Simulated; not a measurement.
# Gd2Pd4Al6, PBE: a self-consistent calculation at fixed positions

Program: an electronic-structure code (development build), plane waves with its own PAW datasets. The cell is strained, with displaced atoms. It was generated, and needn't be a real material.

## Input

Lengths are in Å, energies in eV and positions fractional. Keys for the starting density, mixing and convergence are left out.

```yaml
crystal:
  lattice:
    - [5.374697, -0.061059, 0.025143]
    - [-2.720671, 4.970204, 4.31207]
    - [2.759784, -4.820552, 4.170582]
  atoms:
    - { symbol: Gd, position: [0.014181, 0.00545, 0.99567] }
    - { symbol: Gd, position: [0.021672, 0.513558, 0.490662] }
    - { symbol: Pd, position: [0.357864, 0.820248, 0.152178] }
    - { symbol: Pd, position: [0.349482, 0.325981, 0.674995] }
    - { symbol: Pd, position: [0.622777, 0.667889, 0.361214] }
    - { symbol: Pd, position: [0.649749, 0.160574, 0.854678] }
    - { symbol: Al, position: [0.436911, 0.248197, 0.321985] }
    - { symbol: Al, position: [0.464159, 0.743808, 0.743724] }
    - { symbol: Al, position: [0.503129, 0.505375, 0.965695] }
    - { symbol: Al, position: [0.480844, 0.018447, 0.52502] }
    - { symbol: Al, position: [0.973769, 0.489346, 0.984838] }
    - { symbol: Al, position: [0.988327, 0.024614, 0.505016] }
kpoints:
  mp_grid: { grid: [4, 3, 3], shift: [0.5, 0.5, 0.5] }
magnetization:
  spin_polarized: false
scf:
  occupations: { method: fermi_dirac }
  lower_state_search: "off"
hamiltonian:
  pseudopotentials: { kind: paw }
  xc: pbe
basis:
  ecutwfc: 420
```

## Result

- Free energy: -49774.5941 eV per cell, -4147.8828 eV per atom (its zero depends on the PAW datasets)
- Energy extrapolated to zero smearing: -49773.6811 eV per cell
- Valence electrons: 126
- k-points at the start of the run: 18
- Spin: not polarised

Electrons near each atom are the smooth valence density's integral over a sphere (radii in Å: Gd 1.40, Pd 1.40, Al 1.40). The spheres may overlap, only waves up to 11 Å⁻¹ are summed, and the values aren't ionic charges.

| Atom | Electrons |
|---|---|
| Gd 1 | 15.80 |
| Gd 2 | 15.83 |
| Pd 3 | 17.35 |
| Pd 4 | 17.70 |
| Pd 5 | 17.40 |
| Pd 6 | 17.42 |
| Al 7 | 2.44 |
| Al 8 | 2.32 |
| Al 9 | 2.36 |
| Al 10 | 2.38 |
| Al 11 | 2.18 |
| Al 12 | 2.29 |

Long-wave Fourier components of the smooth valence density, as its integral over the cell times exp(-iG·r), in electrons:

| h k l | d, Å | Re | Im |
|---|---|---|---|
| 0 1 0 | 6.504 | 0.09 | 0.82 |
| 0 0 1 | 6.283 | 0.44 | 2.39 |
| 0 1 -1 | 4.862 | -1.89 | -4.44 |
| 1 -1 1 | 4.748 | 0.29 | 1.26 |
| 1 0 0 | 4.659 | -12.8 | -5.18 |
| 1 0 1 | 4.559 | 0.23 | 0.83 |
| 1 -1 0 | 4.519 | -0.04 | 4.30 |
| 0 1 1 | 4.239 | 75.8 | -1.40 |
| 1 -2 1 | 3.373 | -2.70 | -2.49 |
| 1 -1 2 | 3.326 | -2.89 | 0.46 |
| 1 1 0 | 3.325 | 1.41 | 0.15 |
| 0 2 0 | 3.252 | -3.19 | -5.30 |
| 1 0 -1 | 3.250 | 0.90 | 0.12 |
| 1 1 1 | 3.176 | -3.18 | -2.85 |

This state isn't known to be the ground state.
